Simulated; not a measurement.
# O7Zn2V2, r2SCAN: a self-consistent calculation at fixed positions

Program: an electronic-structure code (development build), plane waves with its own PAW datasets. The cell is strained, with displaced atoms. It was generated, and needn't be a real material.

## Input

Lengths are in Å, energies in eV and positions fractional. Keys for the starting density, mixing and convergence are left out.

```yaml
crystal:
  lattice:
    - [3.43531583, 4.11448888, 0.01501868]
    - [3.35913181, -4.05190883, -0.0068439]
    - [1.54082585, 0.00186384, -4.73511531]
  atoms:
    - { symbol: O, position: [0.41422407, 0.38754298, 0.79074604] }
    - { symbol: O, position: [0.59105033, 0.59805087, 0.20147976] }
    - { symbol: O, position: [0.37716107, 0.07543803, 0.27353422] }
    - { symbol: O, position: [0.94790516, 0.63413152, 0.71097469] }
    - { symbol: O, position: [0.62891503, 0.92068508, 0.71297837] }
    - { symbol: O, position: [0.06461092, 0.36976455, 0.29160892] }
    - { symbol: Zn, position: [0.31741598, 0.68467569, 0.50069245] }
    - { symbol: Zn, position: [0.68506149, 0.31452771, 0.49462992] }
    - { symbol: V, position: [0.22379152, 0.22173283, 0.09809525], spin: 2.0 }
    - { symbol: V, position: [0.78414252, 0.78250582, 0.90319645], spin: 2.0 }
    - { symbol: O, position: [0.00698125, 0.02455339, 0.99710247] }
kpoints:
  mp_grid: { grid: [4, 4, 4], shift: [0.0, 0.0, 0.5] }
magnetization:
  spin_polarized: true
scf:
  occupations: { method: fermi_dirac }
hamiltonian:
  pseudopotentials: { kind: paw }
  xc: r2scan
basis:
  ecutwfc: 500
```

## Result

- Free energy: -16468.9562 eV per cell, -1497.1778 eV per atom (its zero depends on the PAW datasets)
- Energy extrapolated to zero smearing: -16468.9562 eV per cell
- Valence electrons: 92
- k-points at the start of the run: 32
- Spin: collinear, with every site's spin moment under 0.01 μB

Electrons near each atom are the smooth valence density's integral over a sphere (radii in Å: O 0.95, Zn 1.40, V 1.40). The spheres may overlap, only waves up to 11 Å⁻¹ are summed, and the values aren't ionic charges.

| Atom | Electrons |
|---|---|
| O 1 | 5.88 |
| O 2 | 5.87 |
| O 3 | 6.00 |
| O 4 | 5.88 |
| O 5 | 5.94 |
| O 6 | 5.91 |
| Zn 7 | 11.29 |
| Zn 8 | 11.33 |
| V 9 | 16.86 |
| V 10 | 16.10 |
| O 11 | 5.92 |

Long-wave Fourier components of the smooth valence density, as the integral over the cell of the density times exp(-iG·r), in electrons:

| h k l | d, Å | Re | Im |
|---|---|---|---|
| 1 0 0 | 5.116 | -5.54 | -0.41 |
| 0 1 0 | 5.021 | -5.03 | -1.15 |
| 0 0 1 | 4.737 | 0.62 | -0.26 |
| 1 -1 0 | 4.083 | 15.2 | 0.04 |
| 1 0 1 | 3.987 | -3.77 | 0.28 |
| 0 1 1 | 3.958 | -3.78 | -0.44 |
| 1 1 0 | 3.231 | -8.16 | 0.16 |
| 1 1 1 | 3.161 | -39.6 | -0.62 |
| 1 0 -1 | 3.121 | 25.0 | -0.89 |
| 1 -1 -1 | 3.101 | 33.2 | -0.67 |
| 0 1 -1 | 3.091 | 26.9 | -1.26 |
| 1 -1 1 | 3.084 | 33.8 | -0.10 |
| 2 0 0 | 2.558 | -10.4 | -0.10 |
| 2 -1 0 | 2.526 | 10.1 | 0.67 |

This state isn't known to be the ground state.
